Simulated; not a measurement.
# As4Th2, PBE: a self-consistent calculation at fixed positions

Program: an electronic-structure code (development build), plane waves with its own PAW datasets. The cell matches entry 9008345 of the Crystallography Open Database, at 0.996 times its volume per atom.

## Input

Lengths are in Å, energies in eV and positions fractional. Keys for the starting density, mixing and convergence are left out.

```yaml
crystal:
  lattice:
    - [4.080709, 0.0, 0.0]
    - [0.0, 4.080709, 0.0]
    - [0.0, 0.0, 8.563897]
  atoms:
    - { symbol: As, position: [0.0, 0.0, 0.0] }
    - { symbol: As, position: [0.5, 0.5, 0.0] }
    - { symbol: As, position: [0.5, 0.0, 0.64] }
    - { symbol: As, position: [0.0, 0.5, 0.36] }
    - { symbol: Th, position: [0.5, 0.0, 0.28] }
    - { symbol: Th, position: [0.0, 0.5, 0.72] }
kpoints:
  mp_grid: { grid: [5, 5, 2], shift: [0.5, 0.5, 0.5] }
magnetization:
  spin_polarized: false
scf:
  occupations: { method: fermi_dirac, width: 0.0309 }
  lower_state_search: "off"
hamiltonian:
  pseudopotentials: { kind: paw }
  xc: pbe
basis:
  ecutwfc: 420
```

## Result

- Free energy: -45898.1472 eV per cell, -7649.6912 eV per atom (its zero depends on the PAW datasets)
- Energy extrapolated to zero smearing: -45898.1396 eV per cell
- Valence electrons: 84
- k-points at the start of the run: 6
- Spin: not polarised

Electrons near each atom are the smooth valence density's integral over a sphere (radii in Å: As 1.40, Th 1.40). The spheres may overlap, only waves up to 11 Å⁻¹ are summed, and the values aren't ionic charges.

| Atom | Electrons |
|---|---|
| As 1 | 13.98 |
| As 2 | 13.98 |
| As 3 | 14.24 |
| As 4 | 14.24 |
| Th 5 | 8.57 |
| Th 6 | 8.57 |

Long-wave Fourier components of the smooth valence density, as its integral over the cell times exp(-iG·r), in electrons:

| h k l | d, Å | Re | Im |
|---|---|---|---|
| 0 0 1 | 8.564 | 6.35 | 0.00 |
| 0 0 2 | 4.282 | 7.28 | 0.00 |
| 0 1 1 | 3.684 | 0.00 | 6.94 |
| 0 1 -1 | 3.684 | 0.00 | -6.94 |
| 1 0 1 | 3.684 | 0.00 | -6.94 |
| 1 0 -1 | 3.684 | 0.00 | 6.94 |
| 0 1 2 | 2.954 | 0.00 | -17.0 |
| 0 1 -2 | 2.954 | 0.00 | 17.0 |
| 1 0 2 | 2.954 | 0.00 | 17.0 |
| 1 0 -2 | 2.954 | 0.00 | -17.0 |
| 1 1 0 | 2.885 | -7.00 | 0.00 |
| 1 -1 0 | 2.885 | -7.00 | 0.00 |
| 0 0 3 | 2.855 | 40.0 | 0.00 |
| 1 1 1 | 2.735 | 32.0 | 0.00 |

This state isn't known to be the ground state.
